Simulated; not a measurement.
# BeK4As2, a composed functional: a self-consistent calculation at fixed positions

Program: an electronic-structure code (development build), plane waves with its own PAW datasets. The cell is strained, with displaced atoms. It was generated, and needn't be a real material.

## Input

Lengths are in Å, energies in eV and positions fractional. Keys for the starting density, mixing and convergence are left out.

```yaml
crystal:
  lattice:
    - [2.878732, 5.019243, -0.000586]
    - [-2.87639, 5.017891, 0.029815]
    - [-0.046804, -3.32016, 8.800761]
  atoms:
    - { symbol: Be, position: [0.021777, 0.985289, 0.978555] }
    - { symbol: K, position: [0.374743, 0.410461, 0.127575] }
    - { symbol: K, position: [0.630964, 0.631284, 0.884952] }
    - { symbol: As, position: [0.112567, 0.083619, 0.236204] }
    - { symbol: As, position: [0.918126, 0.930797, 0.766569] }
    - { symbol: K, position: [0.238067, 0.191399, 0.621536] }
    - { symbol: K, position: [0.774385, 0.798863, 0.370586] }
kpoints:
  mp_grid: { grid: [4, 4, 2], shift: [0.5, 0.5, 0.5] }
magnetization:
  spin_polarized: false
scf:
  occupations: { method: fermi_dirac }
  lower_state_search: "off"
hamiltonian:
  pseudopotentials: { kind: paw }
  xc: { exchange: r2scan, correlation: pbesol }
basis:
  ecutwfc: 500
```

## Result

- Free energy: -16021.2831 eV per cell, -2288.7547 eV per atom (its zero depends on the PAW datasets)
- Energy extrapolated to zero smearing: -16021.2830 eV per cell
- Valence electrons: 68
- k-points at the start of the run: 16
- Spin: not polarised

Electrons near each atom are the smooth valence density's integral over a sphere (radii in Å: Be 1.31, K 1.40, As 1.40). The spheres may overlap, only waves up to 11 Å⁻¹ are summed, and the values aren't ionic charges.

| Atom | Electrons |
|---|---|
| Be 1 | 2.20 |
| K 2 | 7.83 |
| K 3 | 7.82 |
| As 4 | 14.03 |
| As 5 | 14.25 |
| K 6 | 7.82 |
| K 7 | 7.83 |

Long-wave Fourier components of the smooth valence density, as its integral over the cell times exp(-iG·r), in electrons:

| h k l | d, Å | Re | Im |
|---|---|---|---|
| 0 0 1 | 8.810 | 4.78 | -0.61 |
| 1 1 -1 | 4.925 | 21.0 | -2.63 |
| 0 1 0 | 4.915 | 18.4 | 0.60 |
| 1 0 0 | 4.901 | 14.5 | -2.11 |
| 1 1 0 | 4.701 | 1.70 | -1.73 |
| 1 0 -1 | 4.681 | 7.06 | -1.11 |
| 0 1 -1 | 4.651 | 1.40 | -0.51 |
| 0 0 2 | 4.405 | -23.3 | 0.70 |
| 0 1 1 | 4.006 | -14.9 | 3.11 |
| 1 1 -2 | 3.985 | -12.7 | 1.08 |
| 1 0 1 | 3.972 | -15.5 | 1.89 |
| 1 1 1 | 3.650 | 1.51 | 1.52 |
| 1 0 -2 | 3.641 | 4.58 | 0.37 |
| 0 1 -2 | 3.608 | 1.03 | -0.26 |

This state isn't known to be the ground state.
